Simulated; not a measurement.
# SeSr, a composed functional: a self-consistent calculation at fixed positions

Program: an electronic-structure code (development build), plane waves with its own PAW datasets. The cell is a known structure type with other elements put in, then strained and with its atoms displaced. It was generated, and needn't be a real material.

## Input

Lengths are in Å, energies in eV and positions fractional. Keys for the starting density, mixing and convergence are left out.

```yaml
crystal:
  lattice:
    - [0.219822, 3.013091, 2.934678]
    - [3.210495, 0.094786, 3.059714]
    - [3.167539, 3.095171, 0.137742]
  atoms:
    - { symbol: Se, position: [0.028229, 0.00194, 0.991598] }
    - { symbol: Sr, position: [0.514703, 0.494017, 0.486069] }
kpoints:
  mp_grid: { grid: [5, 5, 5], shift: [0.0, 0.0, 0.0] }
magnetization:
  spin_polarized: false
scf:
  occupations: { method: tetrahedron }
  lower_state_search: "off"
hamiltonian:
  pseudopotentials: { kind: paw }
  xc:
    exchange: { pbe: { weight: 1.0, kappa: 0.902, mu: 0.2111 } }
    correlation: lyp
basis:
  ecutwfc: 420
```

## Result

- Free energy: -9009.5034 eV per cell, -4504.7517 eV per atom (its zero depends on the PAW datasets)
- Valence electrons: 26
- k-points at the start of the run: 63
- Spin: not polarised

Electrons near each atom are the smooth valence density's integral over a sphere (radii in Å: Se 1.40, Sr 1.40). The spheres may overlap, only waves up to 11 Å⁻¹ are summed, and the values aren't ionic charges.

| Atom | Electrons |
|---|---|
| Se 1 | 15.24 |
| Sr 2 | 8.12 |

Long-wave Fourier components of the smooth valence density, as the integral over the cell of the density times exp(-iG·r), in electrons:

| h k l | d, Å | Re | Im |
|---|---|---|---|
| 1 1 1 | 3.637 | 6.56 | -1.87 |
| 0 1 0 | 3.494 | 6.59 | -0.35 |
| 0 0 1 | 3.422 | 6.56 | 0.16 |
| 1 0 0 | 3.304 | 6.32 | -1.58 |
| 0 1 1 | 3.066 | 15.9 | 1.04 |
| 1 0 1 | 3.003 | 15.6 | -1.40 |
| 1 1 0 | 2.920 | 15.1 | -2.29 |
| 1 2 1 | 2.213 | 11.3 | -1.07 |
| 1 1 2 | 2.210 | 11.4 | -0.37 |
| 2 1 1 | 2.094 | 10.3 | -2.66 |
| 0 1 -1 | 2.093 | 10.6 | -0.66 |
| 1 -1 0 | 2.086 | 10.5 | -1.66 |
| 1 0 -1 | 2.028 | 9.99 | -2.22 |
| 1 2 2 | 1.916 | 5.27 | -1.04 |

This state isn't known to be the ground state.
